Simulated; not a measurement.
# Sr2Zr2F12, a composed functional: a self-consistent calculation at fixed positions

Program: an electronic-structure code (development build), plane waves with its own PAW datasets. The cell is a known structure type with other elements put in, then strained and with its atoms displaced. It was generated, and needn't be a real material. It carries a charge of -2 e.

## Input

Lengths are in Å, energies in eV and positions fractional. Keys for the starting density, mixing and convergence are left out.

```yaml
crystal:
  lattice:
    - [5.414351, 0.013936, -0.014666]
    - [0.013936, 5.329439, -0.101035]
    - [-0.02146, -0.147834, 7.932639]
  atoms:
    - { symbol: Sr, position: [0.992018, 0.99911, 0.500852] }
    - { symbol: Sr, position: [0.000848, 0.001414, 0.002141] }
    - { symbol: Zr, position: [0.530416, 0.495426, 0.762249] }
    - { symbol: Zr, position: [0.496411, 0.51062, 0.24995] }
    - { symbol: F, position: [0.216276, 0.271956, 0.317448] }
    - { symbol: F, position: [0.734143, 0.21944, 0.820033] }
    - { symbol: F, position: [0.786236, 0.732936, 0.320894] }
    - { symbol: F, position: [0.254921, 0.795885, 0.81215] }
    - { symbol: F, position: [0.789195, 0.736239, 0.691289] }
    - { symbol: F, position: [0.25134, 0.79384, 0.174355] }
    - { symbol: F, position: [0.216656, 0.255846, 0.687561] }
    - { symbol: F, position: [0.746455, 0.213981, 0.181033] }
    - { symbol: F, position: [0.349134, 0.678508, 0.496216] }
    - { symbol: F, position: [0.325823, 0.350117, 0.002657] }
    - { symbol: F, position: [0.649294, 0.309284, 0.506519] }
    - { symbol: F, position: [0.695249, 0.665275, 0.995512] }
kpoints:
  mp_grid: { grid: [4, 4, 3], shift: [0.5, 0.0, 0.5] }
magnetization:
  spin_polarized: false
scf:
  occupations: { method: fermi_dirac }
  lower_state_search: "off"
hamiltonian:
  pseudopotentials: { kind: paw }
  xc:
    exchange: { pbe: { weight: 1.0, kappa: 1.063, mu: 0.1222 } }
    correlation: pbe
total_charge: -2
basis:
  ecutwfc: 420
```

## Result

- Free energy: -24810.1621 eV per cell, -1550.6351 eV per atom (its zero depends on the PAW datasets)
- Energy extrapolated to zero smearing: -24809.9776 eV per cell
- Valence electrons: 130
- k-points at the start of the run: 24
- Spin: not polarised

Electrons near each atom are the smooth valence density's integral over a sphere (radii in Å: Sr 1.40, Zr 1.40, F 0.96). The spheres may overlap, only waves up to 11 Å⁻¹ are summed, and the values aren't ionic charges.

| Atom | Electrons |
|---|---|
| Sr 1 | 8.17 |
| Sr 2 | 8.25 |
| Zr 3 | 10.50 |
| Zr 4 | 10.34 |
| F 5 | 6.75 |
| F 6 | 6.81 |
| F 7 | 6.78 |
| F 8 | 6.74 |
| F 9 | 6.77 |
| F 10 | 6.76 |
| F 11 | 6.74 |
| F 12 | 6.76 |
| F 13 | 6.71 |
| F 14 | 6.72 |
| F 15 | 6.72 |
| F 16 | 6.74 |

Long-wave Fourier components of the smooth valence density, as the integral over the cell of the density times exp(-iG·r), in electrons:

| h k l | d, Å | Re | Im |
|---|---|---|---|
| 0 0 1 | 7.928 | 1.47 | 0.60 |
| 1 0 0 | 5.414 | -11.5 | 1.93 |
| 0 1 0 | 5.327 | -11.9 | 0.24 |
| 0 1 -1 | 4.500 | 0.43 | -0.20 |
| 1 0 -1 | 4.482 | 1.24 | 0.57 |
| 1 0 1 | 4.460 | -2.95 | -0.16 |
| 0 1 1 | 4.346 | 1.70 | 0.84 |
| 0 0 2 | 3.964 | -11.2 | 1.15 |
| 1 1 0 | 3.807 | 30.9 | -0.18 |
| 1 -1 0 | 3.788 | 31.3 | -2.44 |
| 1 1 -1 | 3.473 | 0.21 | -0.23 |
| 1 -1 1 | 3.449 | 3.13 | -1.22 |
| 1 1 1 | 3.391 | 2.75 | -0.61 |
| 1 -1 -1 | 3.387 | -4.10 | -1.08 |

This state isn't known to be the ground state.
